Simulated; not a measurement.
# Au2Cr2O8, a composed functional: a self-consistent calculation at fixed positions

Program: an electronic-structure code (development build), plane waves with its own PAW datasets. The cell is a known structure type with other elements put in, at an estimated volume. It was generated, and needn't be a real material.

## Input

Lengths are in Å, energies in eV and positions fractional. Keys for the starting density, mixing and convergence are left out.

```yaml
crystal:
  lattice:
    - [0.0, 4.652763, 0.0]
    - [4.652763, 0.0, 0.0]
    - [2.326382, 2.326382, -5.543997]
  atoms:
    - { symbol: Au, position: [0.875, 0.625, 0.75] }
    - { symbol: Au, position: [0.125, 0.375, 0.25] }
    - { symbol: Cr, position: [0.375, 0.125, 0.75] }
    - { symbol: Cr, position: [0.625, 0.875, 0.25] }
    - { symbol: O, position: [0.1577, 0.2824, 0.9098] }
    - { symbol: O, position: [0.7824, 0.9325, 0.4098] }
    - { symbol: O, position: [0.4325, 0.8078, 0.9098] }
    - { symbol: O, position: [0.3078, 0.6577, 0.4098] }
    - { symbol: O, position: [0.8423, 0.7176, 0.0902] }
    - { symbol: O, position: [0.2176, 0.0675, 0.5902] }
    - { symbol: O, position: [0.5675, 0.1922, 0.0902] }
    - { symbol: O, position: [0.6922, 0.3423, 0.5902] }
kpoints:
  mp_grid: { grid: [4, 4, 3], shift: [0.5, 0.5, 0.5] }
magnetization:
  spin_polarized: false
scf:
  occupations: { method: fermi_dirac, width: 0.1438 }
  lower_state_search: "off"
hamiltonian:
  pseudopotentials: { kind: paw }
  xc: { exchange: r2scan, correlation: pbesol }
basis:
  ecutwfc: 500
```

## Result

- Free energy: -37674.8352 eV per cell, -3139.5696 eV per atom (its zero depends on the PAW datasets)
- Energy extrapolated to zero smearing: -37674.6472 eV per cell
- Valence electrons: 114
- k-points at the start of the run: 24
- Spin: not polarised

Electrons near each atom are the smooth valence density's integral over a sphere (radii in Å: Au 1.40, Cr 1.40, O 0.95). The spheres may overlap, only waves up to 11 Å⁻¹ are summed, and the values aren't ionic charges.

| Atom | Electrons |
|---|---|
| Au 1 | 17.68 |
| Au 2 | 17.68 |
| Cr 3 | 18.60 |
| Cr 4 | 18.60 |
| O 5 | 5.90 |
| O 6 | 5.90 |
| O 7 | 5.90 |
| O 8 | 5.90 |
| O 9 | 5.90 |
| O 10 | 5.90 |
| O 11 | 5.90 |
| O 12 | 5.90 |

Long-wave Fourier components of the smooth valence density, as its integral over the cell times exp(-iG·r), in electrons:

| h k l | d, Å | Re | Im |
|---|---|---|---|
| 0 1 1 | 4.290 | 0.25 | 0.00 |
| 1 0 1 | 4.290 | 0.25 | 0.00 |
| 0 1 0 | 4.290 | 0.25 | 0.00 |
| 1 0 0 | 4.290 | -0.25 | 0.00 |
| 0 1 2 | 2.894 | -4.28 | 0.00 |
| 0 1 -1 | 2.894 | -4.28 | 0.00 |
| 1 0 2 | 2.894 | 4.28 | 0.00 |
| 1 0 -1 | 2.894 | -4.28 | 0.00 |
| 1 1 2 | 2.829 | 40.8 | 0.00 |
| 1 -1 -1 | 2.829 | -40.8 | 0.00 |
| 1 1 0 | 2.829 | -40.8 | 0.00 |
| 1 -1 1 | 2.829 | 40.8 | 0.00 |
| 0 0 2 | 2.772 | -24.9 | 0.00 |
| 0 2 1 | 2.326 | 16.7 | 0.00 |

This state isn't known to be the ground state.
